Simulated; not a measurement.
# PbTiO3, LDA: a self-consistent calculation at fixed positions

Program: an electronic-structure code (development build), plane waves with its own PAW datasets. The cell matches entry 2107524 of the Crystallography Open Database, at 1.050 times its volume per atom.

## Input

Lengths are in Å, energies in eV and positions fractional. Keys for the starting density, mixing and convergence are left out.

```yaml
crystal:
  lattice:
    - [3.9853187, 0.0, 0.0]
    - [0.0, 3.9853187, 0.0]
    - [0.0, 0.0, 4.16968962]
  atoms:
    - { symbol: Pb, position: [0.0, 0.0, 0.0] }
    - { symbol: Ti, position: [0.5, 0.5, 0.5325] }
    - { symbol: O, position: [0.5, 0.5, 0.096] }
    - { symbol: O, position: [0.5, 0.0, 0.596] }
    - { symbol: O, position: [0.0, 0.5, 0.596] }
kpoints:
  mp_grid: { grid: [5, 5, 4], shift: [0.0, 0.0, 0.5] }
magnetization:
  spin_polarized: false
scf:
  occupations: { method: fermi_dirac }
  lower_state_search: "off"
hamiltonian:
  pseudopotentials: { kind: paw }
  xc: lda
basis:
  ecutwfc: 420
```

## Result

- Free energy: -15722.5354 eV per cell, -3144.5071 eV per atom (its zero depends on the PAW datasets)
- Energy extrapolated to zero smearing: -15722.5354 eV per cell
- Valence electrons: 44
- k-points at the start of the run: 12
- Spin: not polarised

Electrons near each atom are the smooth valence density's integral over a sphere (radii in Å: Pb 1.40, Ti 1.40, O 0.95). The spheres may overlap, only waves up to 11 Å⁻¹ are summed, and the values aren't ionic charges.

| Atom | Electrons |
|---|---|
| Pb 1 | 11.78 |
| Ti 2 | 11.75 |
| O 3 | 5.62 |
| O 4 | 5.63 |
| O 5 | 5.63 |

Long-wave Fourier components of the smooth valence density, as its integral over the cell times exp(-iG·r), in electrons:

| h k l | d, Å | Re | Im |
|---|---|---|---|
| 0 0 1 | 4.170 | -3.27 | 4.70 |
| 0 1 0 | 3.985 | -4.33 | 0.00 |
| 1 0 0 | 3.985 | -4.33 | 0.00 |
| 0 1 1 | 2.881 | 10.3 | 1.07 |
| 0 1 -1 | 2.881 | 10.3 | -1.07 |
| 1 0 1 | 2.881 | 10.3 | 1.07 |
| 1 0 -1 | 2.881 | 10.3 | -1.07 |
| 1 1 0 | 2.818 | 9.45 | 0.00 |
| 1 -1 0 | 2.818 | 9.45 | 0.00 |
| 1 1 1 | 2.335 | 8.85 | -5.07 |
| 1 1 -1 | 2.335 | 8.85 | 5.07 |
| 1 -1 1 | 2.335 | 8.85 | -5.07 |
| 1 -1 -1 | 2.335 | 8.85 | 5.07 |
| 0 0 2 | 2.085 | 12.6 | -10.9 |

This state isn't known to be the ground state.
